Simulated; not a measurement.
# Hg6NiCs2, r2SCAN with spin-orbit coupling: a self-consistent calculation at fixed positions

Program: an electronic-structure code (development build), plane waves with its own PAW datasets. The cell is a known structure type with other elements put in, then strained and with its atoms displaced. It was generated, and needn't be a real material.

## Input

Lengths are in Å, energies in eV and positions fractional. Keys for the starting density, mixing and convergence are left out.

```yaml
crystal:
  lattice:
    - [-0.014332, 5.047041, 5.049331]
    - [5.027193, 0.006911, 5.028088]
    - [5.024956, 5.023561, 0.009148]
  atoms:
    - { symbol: Hg, position: [0.78655, 0.213698, 0.208603] }
    - { symbol: Hg, position: [0.212824, 0.79563, 0.206827] }
    - { symbol: Hg, position: [0.207788, 0.796178, 0.785005] }
    - { symbol: Hg, position: [0.782505, 0.212636, 0.794645] }
    - { symbol: Hg, position: [0.20353, 0.220717, 0.785813] }
    - { symbol: Hg, position: [0.7871, 0.791621, 0.213166] }
    - { symbol: Ni, position: [0.997892, 0.000901, 0.001508] }
    - { symbol: Cs, position: [0.251805, 0.255454, 0.246263] }
    - { symbol: Cs, position: [0.73951, 0.756757, 0.749828] }
kpoints:
  mp_grid: { grid: [3, 3, 3], shift: [0.5, 0.0, 0.0] }
magnetization:
  noncollinear: true
  spin_orbit: true
scf:
  occupations: { method: fermi_dirac }
hamiltonian:
  pseudopotentials: { kind: paw_fr }
  xc: r2scan
basis:
  ecutwfc: 500
```

## Result

- Free energy: -100000.3339 eV per cell, -11111.1482 eV per atom (its zero depends on the PAW datasets)
- Energy extrapolated to zero smearing: -100000.2700 eV per cell
- Valence electrons: 156
- k-points at the start of the run: 14
- Spin: spinor wavefunctions, with every site's spin moment under 0.01 μB

Electrons near each atom are the smooth valence density's integral over a sphere (radii in Å: Hg 1.40, Ni 1.38, Cs 1.40). The spheres may overlap, only waves up to 11 Å⁻¹ are summed, and the values aren't ionic charges.

| Atom | Electrons |
|---|---|
| Hg 1 | 18.91 |
| Hg 2 | 18.90 |
| Hg 3 | 18.89 |
| Hg 4 | 18.89 |
| Hg 5 | 18.87 |
| Hg 6 | 18.90 |
| Ni 7 | 20.57 |
| Cs 8 | 6.72 |
| Cs 9 | 6.72 |

Long-wave Fourier components of the smooth valence density, as its integral over the cell times exp(-iG·r), in electrons:

| h k l | d, Å | Re | Im |
|---|---|---|---|
| 1 0 0 | 5.834 | 41.1 | 0.73 |
| 1 1 1 | 5.812 | 42.4 | -0.15 |
| 0 1 0 | 5.802 | 42.1 | -0.90 |
| 0 0 1 | 5.798 | 42.2 | -0.01 |
| 1 1 0 | 5.034 | 42.0 | -0.29 |
| 0 1 1 | 5.033 | 42.2 | -1.83 |
| 1 0 1 | 5.032 | 42.1 | 1.66 |
| 2 1 1 | 3.570 | 1.04 | 0.55 |
| 1 -1 0 | 3.564 | 1.15 | 0.50 |
| 1 0 -1 | 3.564 | 1.05 | 0.40 |
| 1 2 1 | 3.555 | 1.25 | 0.14 |
| 1 1 2 | 3.553 | 1.41 | -0.31 |
| 0 1 -1 | 3.548 | 1.23 | -0.20 |
| 2 1 0 | 3.043 | 7.40 | 0.00 |

This state isn't known to be the ground state.
